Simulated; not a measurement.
# CuSe, HSE06: a self-consistent calculation at fixed positions

Program: an electronic-structure code (development build), plane waves with its own PAW datasets. The cell is a known structure type with other elements put in, at an estimated volume. It was generated, and needn't be a real material.

## Input

Lengths are in Å, energies in eV and positions fractional. Keys for the starting density, mixing and convergence are left out.

```yaml
crystal:
  lattice:
    - [0.0, 2.76337, 2.76337]
    - [2.76337, 0.0, 2.76337]
    - [2.76337, 2.76337, 0.0]
  atoms:
    - { symbol: Cu, position: [0.0, 0.0, 0.0], spin: 1.0 }
    - { symbol: Se, position: [0.5, 0.5, 0.5], spin: 0.0 }
kpoints:
  mp_grid: { grid: [6, 6, 6], shift: [0, 0, 0] }
magnetization:
  spin_polarized: true
scf:
  occupations: { method: gaussian, width: 0.0115 }
hamiltonian:
  pseudopotentials: { kind: paw }
  xc: hse06
basis:
  ecutwfc: 420
```

## Result

- Free energy: -12094.3161 eV per cell, -6047.1580 eV per atom (its zero depends on the PAW datasets)
- Energy extrapolated to zero smearing: -12094.3159 eV per cell
- Valence electrons: 35
- k-points at the start of the run: 16
- Spin: collinear
- Total spin moment of the cell: about 0.1 μB

Electrons near each atom are the smooth valence density's integral over a sphere (radii in Å: Cu 1.40, Se 1.40). The spheres may overlap, only waves up to 11 Å⁻¹ are summed, and the values aren't ionic charges. The spin moments are the program's own, from other spheres that don't overlap.

| Atom | Electrons | Spin moment, μB |
|---|---|---|
| Cu 1 | 18.09 | 0.03 |
| Se 2 | 14.75 | 0.04 |

Long-wave Fourier components of the smooth valence density, as the integral over the cell of the density times exp(-iG·r), in electrons:

| h k l | d, Å | Re | Im |
|---|---|---|---|
| 0 0 1 | 3.191 | 3.70 | 0.00 |
| 0 1 0 | 3.191 | 3.70 | 0.00 |
| 1 0 0 | 3.191 | 3.70 | 0.00 |
| 1 1 1 | 3.191 | 3.70 | 0.00 |
| 0 1 1 | 2.763 | 24.2 | 0.00 |
| 1 0 1 | 2.763 | 24.2 | 0.00 |
| 1 1 0 | 2.763 | 24.2 | 0.00 |
| 0 1 -1 | 1.954 | 18.9 | 0.00 |
| 1 0 -1 | 1.954 | 18.9 | 0.00 |
| 1 1 2 | 1.954 | 18.9 | 0.00 |
| 1 2 1 | 1.954 | 18.9 | 0.00 |
| 1 -1 0 | 1.954 | 18.9 | 0.00 |
| 2 1 1 | 1.954 | 18.9 | 0.00 |
| 0 1 2 | 1.666 | 3.41 | 0.00 |

This state isn't known to be the ground state.
